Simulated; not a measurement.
# LuH2, r2SCAN: a self-consistent calculation at fixed positions

Program: an electronic-structure code (development build), plane waves with its own PAW datasets. The cell matches entry 9009021 of the Crystallography Open Database, at 1.044 times its volume per atom.

## Input

Lengths are in Å, energies in eV and positions fractional. Keys for the starting density, mixing and convergence are left out.

```yaml
crystal:
  lattice:
    - [0.0, 2.553289, 2.553289]
    - [2.553289, 0.0, 2.553289]
    - [2.553289, 2.553289, 0.0]
  atoms:
    - { symbol: Lu, position: [0.0, 0.0, 0.0] }
    - { symbol: H, position: [0.25, 0.25, 0.25] }
    - { symbol: H, position: [0.75, 0.75, 0.75] }
kpoints:
  mp_grid: { grid: [6, 6, 6], shift: [0.0, 0.0, 0.0] }
magnetization:
  spin_polarized: false
scf:
  occupations: { method: fermi_dirac, width: 0.0253 }
  lower_state_search: "off"
hamiltonian:
  pseudopotentials: { kind: paw }
  xc: r2scan
basis:
  ecutwfc: 500
```

## Result

- Free energy: -14777.8486 eV per cell, -4925.9495 eV per atom (its zero depends on the PAW datasets)
- Energy extrapolated to zero smearing: -14777.8476 eV per cell
- Valence electrons: 27
- k-points at the start of the run: 16
- Spin: not polarised

Electrons near each atom are the smooth valence density's integral over a sphere (radii in Å: Lu 1.40, H 0.66). The spheres may overlap, only waves up to 11 Å⁻¹ are summed, and the values aren't ionic charges.

| Atom | Electrons |
|---|---|
| Lu 1 | 22.86 |
| H 2 | 0.70 |
| H 3 | 0.70 |

Long-wave Fourier components of the smooth valence density, as its integral over the cell times exp(-iG·r), in electrons:

| h k l | d, Å | Re | Im |
|---|---|---|---|
| 0 0 1 | 2.948 | 17.0 | 0.00 |
| 0 1 0 | 2.948 | 17.0 | 0.00 |
| 1 0 0 | 2.948 | 17.0 | 0.00 |
| 1 1 1 | 2.948 | 17.0 | 0.00 |
| 0 1 1 | 2.553 | 14.2 | 0.00 |
| 1 0 1 | 2.553 | 14.2 | 0.00 |
| 1 1 0 | 2.553 | 14.2 | 0.00 |
| 0 1 -1 | 1.805 | 12.1 | 0.00 |
| 1 0 -1 | 1.805 | 12.1 | 0.00 |
| 1 1 2 | 1.805 | 12.1 | 0.00 |
| 1 2 1 | 1.805 | 12.1 | 0.00 |
| 1 -1 0 | 1.805 | 12.1 | 0.00 |
| 2 1 1 | 1.805 | 12.1 | 0.00 |
| 0 1 2 | 1.540 | 8.96 | 0.00 |

This state isn't known to be the ground state.
